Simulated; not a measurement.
# Ba5S8Tl, PBE: a self-consistent calculation at fixed positions

Program: an electronic-structure code (development build), plane waves with its own PAW datasets. The cell is a known structure type with other elements put in, at an estimated volume. It was generated, and needn't be a real material.

## Input

Lengths are in Å, energies in eV and positions fractional. Keys for the starting density, mixing and convergence are left out.

```yaml
crystal:
  lattice:
    - [0.0, 3.72136, 0.0]
    - [9.854259, -1.86068, 0.0]
    - [2.317796, 0.0, -9.275481]
  atoms:
    - { symbol: Ba, position: [0.5, 0.0, 0.5] }
    - { symbol: S, position: [0.2583, 0.5166, 0.6582] }
    - { symbol: S, position: [0.7417, 0.4834, 0.3418] }
    - { symbol: S, position: [0.5849, 0.1698, 0.6849] }
    - { symbol: S, position: [0.4151, 0.8302, 0.3151] }
    - { symbol: Ba, position: [0.149, 0.298, 0.5045] }
    - { symbol: Ba, position: [0.851, 0.702, 0.4955] }
    - { symbol: Tl, position: [0.0, 0.0, 0.0] }
    - { symbol: S, position: [0.6595, 0.319, 0.9979] }
    - { symbol: S, position: [0.3405, 0.681, 0.0021] }
    - { symbol: Ba, position: [0.79, 0.58, 0.8521] }
    - { symbol: Ba, position: [0.21, 0.42, 0.1479] }
    - { symbol: S, position: [0.9278, 0.8556, 0.6822] }
    - { symbol: S, position: [0.0722, 0.1444, 0.3178] }
kpoints:
  mp_grid: { grid: [5, 2, 2], shift: [0.5, 0.0, 0.5] }
magnetization:
  spin_polarized: false
scf:
  occupations: { method: fermi_dirac }
  lower_state_search: "off"
hamiltonian:
  pseudopotentials: { kind: paw }
  xc: pbe
basis:
  ecutwfc: 420
```

## Result

- Free energy: -48409.5665 eV per cell, -3457.8262 eV per atom (its zero depends on the PAW datasets)
- Energy extrapolated to zero smearing: -48409.2795 eV per cell
- Valence electrons: 111
- k-points at the start of the run: 10
- Spin: not polarised

Electrons near each atom are the smooth valence density's integral over a sphere (radii in Å: Ba 1.40, S 1.32, Tl 1.40). The spheres may overlap, only waves up to 11 Å⁻¹ are summed, and the values aren't ionic charges.

| Atom | Electrons |
|---|---|
| Ba 1 | 7.74 |
| S 2 | 5.42 |
| S 3 | 5.42 |
| S 4 | 5.36 |
| S 5 | 5.36 |
| Ba 6 | 7.74 |
| Ba 7 | 7.74 |
| Tl 8 | 11.08 |
| S 9 | 5.37 |
| S 10 | 5.37 |
| Ba 11 | 7.72 |
| Ba 12 | 7.72 |
| S 13 | 5.46 |
| S 14 | 5.46 |

Long-wave Fourier components of the smooth valence density, as its integral over the cell times exp(-iG·r), in electrons:

| h k l | d, Å | Re | Im |
|---|---|---|---|
| 0 1 0 | 9.560 | -3.40 | 0.00 |
| 0 0 1 | 9.275 | -7.79 | 0.00 |
| 0 1 1 | 7.648 | -9.73 | 0.00 |
| 0 1 -1 | 5.973 | 1.98 | 0.00 |
| 0 2 0 | 4.780 | 8.39 | 0.00 |
| 0 2 1 | 4.743 | 18.8 | 0.00 |
| 0 0 2 | 4.638 | 17.9 | 0.00 |
| 0 1 2 | 4.638 | 2.91 | 0.00 |
| 0 2 -1 | 3.883 | 1.55 | 0.00 |
| 0 1 -2 | 3.824 | 12.0 | 0.00 |
| 0 2 2 | 3.824 | 7.59 | 0.00 |
| 1 0 0 | 3.653 | 7.63 | 0.00 |
| 1 -1 0 | 3.653 | 7.63 | 0.00 |
| 1 0 1 | 3.454 | -1.93 | 0.00 |

This state isn't known to be the ground state.
